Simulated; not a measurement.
# Si2La2N2Ir2, PBEsol: a self-consistent calculation at fixed positions

Program: an electronic-structure code (development build), plane waves with its own PAW datasets. The cell is a known structure type with other elements put in, at an estimated volume. It was generated, and needn't be a real material.

## Input

Lengths are in Å, energies in eV and positions fractional. Keys for the starting density, mixing and convergence are left out.

```yaml
crystal:
  lattice:
    - [4.021626, 0.0, 0.0]
    - [0.0, 4.021626, 0.0]
    - [0.0, 0.0, 8.237325]
  atoms:
    - { symbol: Si, position: [0.75, 0.75, 0.44] }
    - { symbol: Si, position: [0.25, 0.25, 0.56] }
    - { symbol: La, position: [0.25, 0.25, 0.17] }
    - { symbol: La, position: [0.75, 0.75, 0.83] }
    - { symbol: "N", position: [0.75, 0.75, 0.18] }
    - { symbol: "N", position: [0.25, 0.25, 0.82] }
    - { symbol: Ir, position: [0.75, 0.25, 0.5] }
    - { symbol: Ir, position: [0.25, 0.75, 0.5] }
kpoints:
  mp_grid: { grid: [5, 5, 3], shift: [0.5, 0.5, 0.0] }
magnetization:
  spin_polarized: false
scf:
  occupations: { method: fermi_dirac }
  lower_state_search: "off"
hamiltonian:
  pseudopotentials: { kind: paw }
  xc: pbesol
basis:
  ecutwfc: 420
```

## Result

- Free energy: -37919.3300 eV per cell, -4739.9163 eV per atom (its zero depends on the PAW datasets)
- Energy extrapolated to zero smearing: -37919.2661 eV per cell
- Valence electrons: 74
- k-points at the start of the run: 12
- Spin: not polarised

Electrons near each atom are the smooth valence density's integral over a sphere (radii in Å: Si 1.40, La 1.40, N 1.02, Ir 1.40). The spheres may overlap, only waves up to 11 Å⁻¹ are summed, and the values aren't ionic charges.

| Atom | Electrons |
|---|---|
| Si 1 | 6.11 |
| Si 2 | 6.11 |
| La 3 | 8.13 |
| La 4 | 8.13 |
| N 5 | 4.58 |
| N 6 | 4.58 |
| Ir 7 | 17.29 |
| Ir 8 | 17.29 |

Long-wave Fourier components of the smooth valence density, as its integral over the cell times exp(-iG·r), in electrons:

| h k l | d, Å | Re | Im |
|---|---|---|---|
| 0 0 1 | 8.237 | -24.7 | 0.00 |
| 0 0 2 | 4.119 | 16.4 | 0.00 |
| 0 1 1 | 3.614 | -0.90 | 0.00 |
| 0 1 -1 | 3.614 | 0.90 | 0.00 |
| 1 0 1 | 3.614 | -0.90 | 0.00 |
| 1 0 -1 | 3.614 | 0.90 | 0.00 |
| 0 1 2 | 2.877 | -2.39 | 0.00 |
| 0 1 -2 | 2.877 | 2.39 | 0.00 |
| 1 0 2 | 2.877 | -2.39 | 0.00 |
| 1 0 -2 | 2.877 | 2.39 | 0.00 |
| 1 1 0 | 2.844 | 3.44 | 0.00 |
| 1 -1 0 | 2.844 | -3.44 | 0.00 |
| 0 0 3 | 2.746 | -32.0 | 0.00 |
| 1 1 1 | 2.688 | -22.3 | 0.00 |

This state isn't known to be the ground state.
